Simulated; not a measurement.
# SrCd2Sb2Pb, PBEsol: a self-consistent calculation at fixed positions

Program: an electronic-structure code (development build), plane waves with its own PAW datasets. The cell is a crystal's, with a point defect. It was generated, and needn't be a real material.

## Input

Lengths are in Å, energies in eV and positions fractional. Keys for the starting density, mixing and convergence are left out.

```yaml
crystal:
  lattice:
    - [2.592072, 4.444387, 0.191955]
    - [-2.443918, 4.35885, 0.166667]
    - [0.042006, 0.343926, 8.440754]
  atoms:
    - { symbol: Sr, position: [0.950685, 0.014732, 0.016382] }
    - { symbol: Cd, position: [0.366398, 0.339248, 0.639696] }
    - { symbol: Cd, position: [0.665831, 0.682283, 0.37721] }
    - { symbol: Sb, position: [0.340107, 0.373014, 0.261823] }
    - { symbol: Sb, position: [0.649487, 0.653494, 0.738841] }
    - { symbol: Pb, position: [0.914308, 0.097058, 0.524139] }
kpoints:
  mp_grid: { grid: [4, 4, 2], shift: [0.0, 0.5, 0.5] }
magnetization:
  spin_polarized: false
scf:
  occupations: { method: fermi_dirac }
  lower_state_search: "off"
hamiltonian:
  pseudopotentials: { kind: paw }
  xc: pbesol
basis:
  ecutwfc: 420
```

## Result

- Free energy: -44431.6229 eV per cell, -7405.2705 eV per atom (its zero depends on the PAW datasets)
- Energy extrapolated to zero smearing: -44431.5622 eV per cell
- Valence electrons: 94
- k-points at the start of the run: 16
- Spin: not polarised

Electrons near each atom are the smooth valence density's integral over a sphere (radii in Å: Sr 1.40, Cd 1.40, Sb 1.40, Pb 1.40). The spheres may overlap, only waves up to 11 Å⁻¹ are summed, and the values aren't ionic charges.

| Atom | Electrons |
|---|---|
| Sr 1 | 7.94 |
| Cd 2 | 18.83 |
| Cd 3 | 18.74 |
| Sb 4 | 13.08 |
| Sb 5 | 13.10 |
| Pb 6 | 12.12 |

Long-wave Fourier components of the smooth valence density, as its integral over the cell times exp(-iG·r), in electrons:

| h k l | d, Å | Re | Im |
|---|---|---|---|
| 0 0 1 | 8.419 | -31.5 | 2.38 |
| 1 0 0 | 4.431 | -17.2 | 8.72 |
| 1 1 0 | 4.389 | -3.86 | 3.41 |
| 0 1 0 | 4.305 | -15.2 | -4.11 |
| 0 0 2 | 4.210 | -9.12 | -3.90 |
| 1 1 1 | 4.028 | 6.71 | 4.27 |
| 1 0 1 | 4.001 | 10.9 | -7.65 |
| 0 1 1 | 3.886 | 13.4 | 3.02 |
| 1 0 -1 | 3.846 | 10.5 | -2.65 |
| 0 1 -1 | 3.783 | 4.57 | 2.83 |
| 1 1 -1 | 3.769 | 5.73 | -1.32 |
| 1 1 2 | 3.169 | 39.8 | -10.0 |
| 1 0 2 | 3.128 | 4.26 | 7.05 |
| 0 1 2 | 3.061 | -0.15 | -4.66 |

This state isn't known to be the ground state.
